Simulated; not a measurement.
# C2PtRb2, HSE06: a self-consistent calculation at fixed positions

Program: an electronic-structure code (development build), plane waves with its own PAW datasets. The cell is strained, with displaced atoms. It was generated, and needn't be a real material.

## Input

Lengths are in Å, energies in eV and positions fractional. Keys for the starting density, mixing and convergence are left out.

```yaml
crystal:
  lattice:
    - [5.673963, 0.014231, -0.04764]
    - [-2.824657, 4.506552, 0.033422]
    - [-0.046359, 0.01079, 5.292348]
  atoms:
    - { symbol: C, position: [0.004263, 0.010183, 0.370566] }
    - { symbol: C, position: [0.995312, 0.996515, 0.622464] }
    - { symbol: Pt, position: [0.00318, 0.012776, 0.009542] }
    - { symbol: Rb, position: [0.335849, 0.677027, 0.284363] }
    - { symbol: Rb, position: [0.666786, 0.317777, 0.706141] }
kpoints:
  mp_grid: { grid: [2, 3, 2], shift: [0, 0, 0] }
magnetization:
  spin_polarized: false
scf:
  occupations: { method: methfessel_paxton, width: 0.0224 }
hamiltonian:
  pseudopotentials: { kind: paw }
  xc: hse06
basis:
  ecutwfc: 420
```

## Result

The hybrid ran on the mesh above. Its free energy and density were then corrected to a 4×4×4 mesh, by adding the change that a PBE run showed between the two meshes.

- Free energy: -19566.8967 eV per cell, -3913.3793 eV per atom (its zero depends on the PAW datasets)
- Valence electrons: 44
- k-points at the start of the run: 8
- Spin: not polarised

Electrons near each atom are the smooth valence density's integral over a sphere (radii in Å: C 1.06, Pt 1.40, Rb 1.40). The spheres may overlap, only waves up to 11 Å⁻¹ are summed, and the values aren't ionic charges.

| Atom | Electrons |
|---|---|
| C 1 | 4.22 |
| C 2 | 4.11 |
| Pt 3 | 17.32 |
| Rb 4 | 7.47 |
| Rb 5 | 7.47 |

Long-wave Fourier components of the smooth valence density, as its integral over the cell times exp(-iG·r), in electrons:

| h k l | d, Å | Re | Im |
|---|---|---|---|
| 0 0 1 | 5.292 | 7.22 | -1.12 |
| 1 0 0 | 4.815 | 15.0 | -0.23 |
| 1 -1 0 | 4.792 | 14.3 | 1.22 |
| 0 1 0 | 4.514 | 15.6 | -1.38 |
| 1 0 -1 | 3.583 | 18.6 | 0.21 |
| 1 -1 -1 | 3.582 | 1.77 | 1.87 |
| 1 0 1 | 3.540 | 1.29 | -1.24 |
| 1 -1 1 | 3.523 | 18.1 | -0.10 |
| 0 1 1 | 3.441 | 17.8 | -1.28 |
| 0 1 -1 | 3.427 | 1.03 | 0.01 |
| 2 -1 0 | 2.837 | 22.2 | 0.27 |
| 1 1 0 | 2.664 | 20.4 | -0.98 |
| 1 -2 0 | 2.652 | 20.1 | 1.23 |
| 0 0 2 | 2.646 | 3.48 | -1.58 |

This state isn't known to be the ground state.
